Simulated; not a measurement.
# TbO2, r2SCAN +U with spin-orbit coupling: a self-consistent calculation at fixed positions

Program: an electronic-structure code (development build), plane waves with its own PAW datasets. The cell is a known structure type with other elements put in, at an estimated volume. It was generated, and needn't be a real material.

## Input

Lengths are in Å, energies in eV and positions fractional. Keys for the starting density, mixing and convergence are left out.

```yaml
crystal:
  lattice:
    - [0.0, 2.55487989, 2.55487989]
    - [2.55487989, 0.0, 2.55487989]
    - [2.55487989, 2.55487989, 0.0]
  atoms:
    - { symbol: Tb, position: [0.0, 0.0, 0.0] }
    - { symbol: O, position: [0.25, 0.25, 0.25] }
    - { symbol: O, position: [0.75, 0.75, 0.75] }
kpoints:
  mp_grid: { grid: [6, 6, 6], shift: [0.0, 0.0, 0.0] }
magnetization:
  noncollinear: true
  spin_orbit: true
scf:
  occupations: { method: fermi_dirac }
hamiltonian:
  pseudopotentials: { kind: paw_fr }
  xc: r2scan
  hubbard:
    projectors: all-electron-ortho-atomic
    sites: [{ species: Tb, l: f, u_eff: 5.47 }]
basis:
  ecutwfc: 500
```

## Result

- Free energy: -11071.0025 eV per cell, -3690.3342 eV per atom (its zero depends on the PAW datasets)
- Energy extrapolated to zero smearing: -11070.9412 eV per cell
- Valence electrons: 31
- k-points at the start of the run: 112 (the crystal's symmetry wasn't imposed)
- Spin: spinor wavefunctions, with every site's spin moment under 0.01 μB

Electrons near each atom are the smooth valence density's integral over a sphere (radii in Å: Tb 1.40, O 0.95). The spheres may overlap, only waves up to 11 Å⁻¹ are summed, and the values aren't ionic charges.

| Atom | Electrons |
|---|---|
| Tb 1 | 17.23 |
| O 2 | 5.75 |
| O 3 | 5.75 |

Eigenvalues of the Hubbard occupation matrices (spin and orbital together):

- Tb 1 4f: 0.01 0.01 0.01 0.01 0.04 0.04 0.97 0.97 0.99 0.99 0.99 0.99 1.00 1.00

Long-wave Fourier components of the smooth valence density, as its integral over the cell times exp(-iG·r), in electrons:

| h k l | d, Å | Re | Im |
|---|---|---|---|
| 0 0 1 | 2.950 | 11.4 | 0.00 |
| 0 1 0 | 2.950 | 11.4 | 0.00 |
| 1 0 0 | 2.950 | 11.4 | 0.00 |
| 1 1 1 | 2.950 | 11.4 | 0.00 |
| 0 1 1 | 2.555 | 2.01 | 0.00 |
| 1 0 1 | 2.555 | 2.01 | 0.00 |
| 1 1 0 | 2.555 | 2.01 | 0.00 |
| 0 1 -1 | 1.807 | 11.7 | 0.00 |
| 1 0 -1 | 1.807 | 11.7 | 0.00 |
| 1 1 2 | 1.807 | 11.7 | 0.00 |
| 1 2 1 | 1.807 | 11.7 | 0.00 |
| 1 -1 0 | 1.807 | 11.7 | 0.00 |
| 2 1 1 | 1.807 | 11.7 | 0.00 |
| 0 1 2 | 1.541 | 4.83 | 0.00 |

A later search on this cell and these settings reached a state 2221 meV per atom lower, so the state above isn't the ground state. An open f shell has many self-consistent states, and a run often ends in a higher one.
